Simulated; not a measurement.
# TmPb3, r2SCAN: a self-consistent calculation at fixed positions

Program: an electronic-structure code (development build), plane waves with its own PAW datasets. The cell is disordered. It was generated, and needn't be a real material.

## Input

Lengths are in Å, energies in eV and positions fractional. Keys for the starting density, mixing and convergence are left out.

```yaml
crystal:
  lattice:
    - [5.315029, -0.715495, -0.066071]
    - [-0.443066, 5.348872, -0.526489]
    - [-0.111641, 0.023027, 4.050509]
  atoms:
    - { symbol: Tm, position: [0.992953, 0.79042, 0.336976] }
    - { symbol: Pb, position: [0.477416, 0.773717, 0.908721] }
    - { symbol: Pb, position: [0.277912, 0.231496, 0.875095] }
    - { symbol: Pb, position: [0.674286, 0.229155, 0.392213] }
kpoints:
  mp_grid: { grid: [4, 4, 5], shift: [0.5, 0.5, 0.0] }
magnetization:
  spin_polarized: false
scf:
  occupations: { method: fermi_dirac }
  lower_state_search: standard
hamiltonian:
  pseudopotentials: { kind: paw }
  xc: r2scan
basis:
  ecutwfc: 500
```

## Result

- Free energy: -48684.6572 eV per cell, -12171.1643 eV per atom (its zero depends on the PAW datasets)
- Energy extrapolated to zero smearing: -48684.4943 eV per cell
- Valence electrons: 65
- k-points at the start of the run: 40
- Spin: not polarised

Electrons near each atom are the smooth valence density's integral over a sphere (radii in Å: Tm 1.40, Pb 1.40). The spheres may overlap, only waves up to 11 Å⁻¹ are summed, and the values aren't ionic charges.

| Atom | Electrons |
|---|---|
| Tm 1 | 20.86 |
| Pb 2 | 12.23 |
| Pb 3 | 12.23 |
| Pb 4 | 12.17 |

Long-wave Fourier components of the smooth valence density, as its integral over the cell times exp(-iG·r), in electrons:

| h k l | d, Å | Re | Im |
|---|---|---|---|
| 0 1 0 | 5.243 | 9.41 | 8.04 |
| 1 0 0 | 5.231 | 1.69 | -1.74 |
| 1 -1 0 | 4.186 | 2.83 | -14.2 |
| 0 0 1 | 4.028 | -2.01 | -9.46 |
| 0 1 -1 | 3.362 | -11.3 | 2.07 |
| 1 1 0 | 3.357 | 1.99 | 13.2 |
| 1 0 -1 | 3.290 | -25.1 | 4.42 |
| 1 0 1 | 3.101 | -2.01 | -28.7 |
| 0 1 1 | 3.050 | 8.41 | -3.89 |
| 1 -1 1 | 2.949 | -10.4 | 18.4 |
| 1 -1 -1 | 2.858 | 22.3 | 9.77 |
| 1 1 -1 | 2.721 | -28.9 | -5.06 |
| 0 2 0 | 2.622 | -31.3 | 5.96 |
| 2 0 0 | 2.615 | 10.8 | 0.03 |

This state isn't known to be the ground state.
